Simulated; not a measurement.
# ICsCl2, a composed functional: a self-consistent calculation at fixed positions

Program: an electronic-structure code (development build), plane waves with its own PAW datasets. The cell matches entry 2106471 of the Crystallography Open Database, at 0.989 times its volume per atom.

## Input

Lengths are in Å, energies in eV and positions fractional. Keys for the starting density, mixing and convergence are left out.

```yaml
crystal:
  lattice:
    - [5.449382, 0.0, 0.0]
    - [1.803796, 5.142188, 0.0]
    - [1.803796, 1.278806, 4.98064]
  atoms:
    - { symbol: I, position: [0.5, 0.5, 0.5] }
    - { symbol: Cs, position: [0.0, 0.0, 0.0] }
    - { symbol: Cl, position: [0.2913, 0.2913, 0.2913] }
    - { symbol: Cl, position: [0.7087, 0.7087, 0.7087] }
kpoints:
  mp_grid: { grid: [2, 2, 2], shift: [0, 0, 0] }
magnetization:
  spin_polarized: false
scf:
  occupations: { method: fermi_dirac, width: 0.0509 }
hamiltonian:
  pseudopotentials: { kind: paw }
  xc: { preset: r2scan0, exx: 0.336 }
basis:
  ecutwfc: 500
```

## Result

The hybrid ran on the mesh above. Its free energy and density were then corrected to a 4×4×4 mesh, by adding the change that an r2SCAN run showed between the two meshes.

- Free energy: -15386.1920 eV per cell, -3846.5480 eV per atom (its zero depends on the PAW datasets)
- Valence electrons: 40
- k-points at the start of the run: 4
- Spin: not polarised

Electrons near each atom are the smooth valence density's integral over a sphere (radii in Å: I 1.40, Cs 1.40, Cl 1.28). The spheres may overlap, only waves up to 11 Å⁻¹ are summed, and the values aren't ionic charges.

| Atom | Electrons |
|---|---|
| I 1 | 14.98 |
| Cs 2 | 6.67 |
| Cl 3 | 6.21 |
| Cl 4 | 6.21 |

Long-wave Fourier components of the smooth valence density, as its integral over the cell times exp(-iG·r), in electrons:

| h k l | d, Å | Re | Im |
|---|---|---|---|
| 0 0 1 | 4.981 | -10.8 | 0.00 |
| 0 1 0 | 4.981 | -10.8 | 0.00 |
| 1 0 0 | 4.981 | -10.8 | 0.00 |
| 0 1 1 | 4.063 | 8.69 | 0.00 |
| 1 0 1 | 4.063 | 8.69 | 0.00 |
| 1 1 0 | 4.063 | 8.69 | 0.00 |
| 1 1 1 | 4.056 | -0.95 | 0.00 |
| 0 1 -1 | 3.152 | 21.0 | 0.00 |
| 1 0 -1 | 3.152 | 21.0 | 0.00 |
| 1 -1 0 | 3.152 | 21.0 | 0.00 |
| 1 1 -1 | 2.663 | -8.05 | 0.00 |
| 1 -1 1 | 2.663 | -8.05 | 0.00 |
| 1 -1 -1 | 2.663 | -8.05 | 0.00 |
| 2 1 1 | 2.657 | 14.4 | 0.00 |

This state isn't known to be the ground state.
